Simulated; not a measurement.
# Mg2C2O6, r2SCAN: a self-consistent calculation at fixed positions

Program: an electronic-structure code (development build), plane waves with its own PAW datasets. The cell matches entry 9000971 of the Crystallography Open Database, at 1.045 times its volume per atom.

## Input

Lengths are in Å, energies in eV and positions fractional. Keys for the starting density, mixing and convergence are left out.

```yaml
crystal:
  lattice:
    - [2.35198689, 1.35792103, 5.08082957]
    - [-2.35198689, 1.35792103, 5.08082957]
    - [0.0, -2.71584205, 5.08082957]
  atoms:
    - { symbol: Mg, position: [0.0, 0.0, 0.0] }
    - { symbol: Mg, position: [0.5, 0.5, 0.5] }
    - { symbol: C, position: [0.25, 0.25, 0.25] }
    - { symbol: C, position: [0.75, 0.75, 0.75] }
    - { symbol: O, position: [0.5278, 0.9722, 0.25] }
    - { symbol: O, position: [0.25, 0.5278, 0.9722] }
    - { symbol: O, position: [0.9722, 0.25, 0.5278] }
    - { symbol: O, position: [0.4722, 0.0278, 0.75] }
    - { symbol: O, position: [0.75, 0.4722, 0.0278] }
    - { symbol: O, position: [0.0278, 0.75, 0.4722] }
kpoints:
  mp_grid: { grid: [5, 5, 5], shift: [0.5, 0.5, 0.5] }
magnetization:
  spin_polarized: false
scf:
  occupations: { method: cold, width: 0.0465 }
  lower_state_search: "off"
hamiltonian:
  pseudopotentials: { kind: paw }
  xc: r2scan
basis:
  ecutwfc: 500
```

## Result

- Free energy: -7774.0140 eV per cell, -777.4014 eV per atom (its zero depends on the PAW datasets)
- Energy extrapolated to zero smearing: -7774.0140 eV per cell
- Valence electrons: 64
- k-points at the start of the run: 19
- Spin: not polarised

Electrons near each atom are the smooth valence density's integral over a sphere (radii in Å: Mg 1.40, C 1.06, O 0.95). The spheres may overlap, only waves up to 11 Å⁻¹ are summed, and the values aren't ionic charges.

| Atom | Electrons |
|---|---|
| Mg 1 | 9.32 |
| Mg 2 | 9.32 |
| C 3 | 5.70 |
| C 4 | 5.70 |
| O 5 | 5.99 |
| O 6 | 5.99 |
| O 7 | 5.99 |
| O 8 | 5.99 |
| O 9 | 5.99 |
| O 10 | 5.99 |

Long-wave Fourier components of the smooth valence density, as its integral over the cell times exp(-iG·r), in electrons:

| h k l | d, Å | Re | Im |
|---|---|---|---|
| 0 1 1 | 3.593 | 4.06 | 0.00 |
| 1 0 1 | 3.593 | 4.06 | 0.00 |
| 1 1 0 | 3.593 | 4.06 | 0.00 |
| 1 1 2 | 2.783 | 22.8 | 0.00 |
| 1 2 1 | 2.783 | 22.8 | 0.00 |
| 2 1 1 | 2.783 | 22.8 | 0.00 |
| 2 2 2 | 2.540 | -14.1 | 0.00 |
| 1 -1 0 | 2.352 | 5.89 | 0.00 |
| 0 1 -1 | 2.352 | 5.89 | 0.00 |
| 1 0 -1 | 2.352 | 5.89 | 0.00 |
| 0 2 1 | 2.134 | 15.4 | 0.00 |
| 2 0 1 | 2.134 | -15.4 | 0.00 |
| 0 1 2 | 2.134 | -15.4 | 0.00 |
| 1 2 0 | 2.134 | -15.4 | 0.00 |

This state isn't known to be the ground state.
